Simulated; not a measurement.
# Ho2, r2SCAN: a self-consistent calculation at fixed positions

Program: an electronic-structure code (development build), plane waves with its own PAW datasets. The cell is a known structure type with other elements put in, at an estimated volume. It was generated, and needn't be a real material.

## Input

Lengths are in Å, energies in eV and positions fractional. Keys for the starting density, mixing and convergence are left out.

```yaml
crystal:
  lattice:
    - [1.870233, 3.239335, 0.0]
    - [-1.870233, 3.239335, 0.0]
    - [0.0, 0.0, 5.95674]
  atoms:
    - { symbol: Ho, position: [0.33333, 0.33334, 0.25] }
    - { symbol: Ho, position: [0.66666, 0.66667, 0.75] }
kpoints:
  mp_grid: { grid: [6, 6, 3], shift: [0.0, 0.0, 0.5] }
magnetization:
  spin_polarized: false
scf:
  occupations: { method: fermi_dirac }
  lower_state_search: standard
hamiltonian:
  pseudopotentials: { kind: paw }
  xc: r2scan
basis:
  ecutwfc: 500
```

## Result

- Free energy: -22655.7930 eV per cell, -11327.8965 eV per atom (its zero depends on the PAW datasets)
- Energy extrapolated to zero smearing: -22655.3924 eV per cell
- Valence electrons: 42
- k-points at the start of the run: 56 (the crystal's symmetry wasn't imposed)
- Spin: not polarised

Electrons near each atom are the smooth valence density's integral over a sphere (radii in Å: Ho 1.40). The spheres may overlap, only waves up to 11 Å⁻¹ are summed, and the values aren't ionic charges.

| Atom | Electrons |
|---|---|
| Ho 1 | 18.85 |
| Ho 2 | 18.85 |

Long-wave Fourier components of the smooth valence density, as its integral over the cell times exp(-iG·r), in electrons:

| h k l | d, Å | Re | Im |
|---|---|---|---|
| 0 1 0 | 3.239 | -14.1 | 0.00 |
| 1 0 0 | 3.239 | -14.1 | 0.00 |
| 1 1 0 | 3.239 | -14.1 | 0.00 |
| 0 0 2 | 2.978 | -26.9 | 0.00 |
| 0 1 1 | 2.846 | -22.6 | 0.00 |
| 0 1 -1 | 2.846 | 22.6 | 0.00 |
| 1 0 1 | 2.846 | -22.6 | 0.00 |
| 1 0 -1 | 2.846 | 22.6 | 0.00 |
| 1 1 1 | 2.846 | 22.6 | 0.00 |
| 1 1 -1 | 2.846 | -22.6 | 0.00 |
| 0 1 2 | 2.192 | 10.6 | 0.00 |
| 0 1 -2 | 2.192 | 10.6 | 0.00 |
| 1 0 2 | 2.192 | 10.6 | 0.00 |
| 1 0 -2 | 2.192 | 10.6 | 0.00 |

This state isn't known to be the ground state.
